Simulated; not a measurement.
# Ir2Co4, r2SCAN: a self-consistent calculation at fixed positions

Program: an electronic-structure code (development build), plane waves with its own PAW datasets. The cell is a known structure type with other elements put in, then strained and with its atoms displaced. It was generated, and needn't be a real material.

## Input

Lengths are in Å, energies in eV and positions fractional. Keys for the starting density, mixing and convergence are left out.

```yaml
crystal:
  lattice:
    - [5.162002, -0.066208, 0.022891]
    - [-0.040596, 3.213199, 0.048255]
    - [0.01992, 0.068484, 4.504935]
  atoms:
    - { symbol: Ir, position: [0.989285, 0.969246, 0.139635] }
    - { symbol: Ir, position: [0.528821, 0.510648, 0.853003] }
    - { symbol: Co, position: [0.813703, 0.000948, 0.638958] }
    - { symbol: Co, position: [0.190056, 0.984178, 0.639205] }
    - { symbol: Co, position: [0.3202, 0.473701, 0.377749] }
    - { symbol: Co, position: [0.707472, 0.515838, 0.369582] }
kpoints:
  mp_grid: { grid: [4, 6, 4], shift: [0.0, 0.0, 0.5] }
magnetization:
  spin_polarized: false
scf:
  occupations: { method: fermi_dirac }
  lower_state_search: "off"
hamiltonian:
  pseudopotentials: { kind: paw }
  xc: r2scan
basis:
  ecutwfc: 500
```

## Result

- Free energy: -44416.7914 eV per cell, -7402.7986 eV per atom (its zero depends on the PAW datasets)
- Energy extrapolated to zero smearing: -44416.6318 eV per cell
- Valence electrons: 102
- k-points at the start of the run: 48
- Spin: not polarised

Electrons near each atom are the smooth valence density's integral over a sphere (radii in Å: Ir 1.40, Co 1.39). The spheres may overlap, only waves up to 11 Å⁻¹ are summed, and the values aren't ionic charges.

| Atom | Electrons |
|---|---|
| Ir 1 | 16.21 |
| Ir 2 | 16.22 |
| Co 3 | 18.28 |
| Co 4 | 17.95 |
| Co 5 | 17.80 |
| Co 6 | 18.18 |

Long-wave Fourier components of the smooth valence density, as its integral over the cell times exp(-iG·r), in electrons:

| h k l | d, Å | Re | Im |
|---|---|---|---|
| 1 0 0 | 5.161 | 1.20 | 4.25 |
| 0 0 1 | 4.503 | -23.0 | 1.97 |
| 1 0 1 | 3.409 | 0.62 | -1.33 |
| 1 0 -1 | 3.377 | 0.41 | 4.55 |
| 0 1 0 | 3.211 | 0.01 | 3.13 |
| 1 -1 0 | 2.758 | 37.2 | -3.99 |
| 1 1 0 | 2.696 | 32.5 | 0.18 |
| 0 1 1 | 2.653 | 1.00 | 22.4 |
| 2 0 0 | 2.580 | -17.6 | 1.58 |
| 0 1 -1 | 2.578 | 2.00 | -19.6 |
| 1 -1 -1 | 2.375 | -1.70 | 1.09 |
| 1 1 1 | 2.345 | 1.60 | 3.66 |
| 1 -1 1 | 2.330 | -3.67 | -1.74 |
| 1 1 -1 | 2.283 | -2.71 | -4.17 |

This state isn't known to be the ground state.
